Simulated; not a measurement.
# S3SeGa4Cu2Fe4, a composed functional: a self-consistent calculation at fixed positions

Program: an electronic-structure code (development build), plane waves with its own PAW datasets. The cell is a stack of two films. It was generated, and needn't be a real material.

## Input

Lengths are in Å, energies in eV and positions fractional. Keys for the starting density, mixing and convergence are left out.

```yaml
crystal:
  lattice:
    - [4.748916, -0.00745, 0.074155]
    - [-0.010328, 6.490673, 0.109914]
    - [0.124885, 0.133522, 7.866769]
  atoms:
    - { symbol: S, position: [0.723008, 0.291097, 0.089854] }
    - { symbol: S, position: [0.224363, 0.041113, 0.27034] }
    - { symbol: S, position: [0.215635, 0.53671, 0.273419] }
    - { symbol: Se, position: [0.724395, 0.78683, 0.094111] }
    - { symbol: Ga, position: [0.342764, 0.221069, 0.547821] }
    - { symbol: Ga, position: [0.841575, 0.827725, 0.538827] }
    - { symbol: Cu, position: [0.091358, 0.027356, 0.81371] }
    - { symbol: Cu, position: [0.601428, 0.033302, 0.815322] }
    - { symbol: Fe, position: [0.343378, 0.876506, 0.544797] }
    - { symbol: Fe, position: [0.842924, 0.182493, 0.549357] }
    - { symbol: Fe, position: [0.093127, 0.52795, 0.543086] }
    - { symbol: Fe, position: [0.588879, 0.527739, 0.549228] }
    - { symbol: Ga, position: [0.348408, 0.649257, 0.816495] }
    - { symbol: Ga, position: [0.833243, 0.399618, 0.813748] }
kpoints:
  mp_grid: { grid: [4, 3, 3], shift: [0.0, 0.5, 0.0] }
magnetization:
  spin_polarized: false
scf:
  occupations: { method: fermi_dirac }
  lower_state_search: "off"
hamiltonian:
  pseudopotentials: { kind: paw }
  xc:
    exchange: { pbe: { weight: 1.0, kappa: 1.257, mu: 0.1332 } }
    correlation: pbe
basis:
  ecutwfc: 420
```

## Result

- Free energy: -54027.8383 eV per cell, -3859.1313 eV per atom (its zero depends on the PAW datasets)
- Energy extrapolated to zero smearing: -54027.5301 eV per cell
- Valence electrons: 188
- k-points at the start of the run: 19
- Spin: not polarised

Electrons near each atom are the smooth valence density's integral over a sphere (radii in Å: S 1.32, Se 1.40, Ga 1.40, Cu 1.40, Fe 1.40). The spheres may overlap, only waves up to 11 Å⁻¹ are summed, and the values aren't ionic charges.

| Atom | Electrons |
|---|---|
| S 1 | 5.01 |
| S 2 | 4.99 |
| S 3 | 5.04 |
| Se 4 | 14.60 |
| Ga 5 | 12.63 |
| Ga 6 | 12.49 |
| Cu 7 | 18.52 |
| Cu 8 | 18.61 |
| Fe 9 | 15.99 |
| Fe 10 | 15.89 |
| Fe 11 | 16.30 |
| Fe 12 | 16.03 |
| Ga 13 | 11.89 |
| Ga 14 | 12.17 |

Long-wave Fourier components of the smooth valence density, as its integral over the cell times exp(-iG·r), in electrons:

| h k l | d, Å | Re | Im |
|---|---|---|---|
| 0 0 1 | 7.861 | -41.9 | 57.9 |
| 0 1 0 | 6.488 | 15.7 | 5.78 |
| 0 1 1 | 5.089 | 22.6 | 18.8 |
| 0 1 -1 | 4.922 | 3.68 | -8.98 |
| 1 0 0 | 4.747 | -1.84 | 10.3 |
| 1 0 1 | 4.122 | -2.37 | 14.8 |
| 1 0 -1 | 4.008 | -2.90 | 15.9 |
| 0 0 2 | 3.930 | 23.9 | -14.4 |
| 1 -1 0 | 3.838 | -6.09 | 9.66 |
| 1 1 0 | 3.824 | 4.31 | -9.81 |
| 1 1 1 | 3.502 | 6.10 | 15.6 |
| 1 -1 1 | 3.457 | 0.07 | -11.2 |
| 1 -1 -1 | 3.442 | 7.12 | 20.1 |
| 0 1 2 | 3.413 | -4.83 | 19.9 |

This state isn't known to be the ground state.
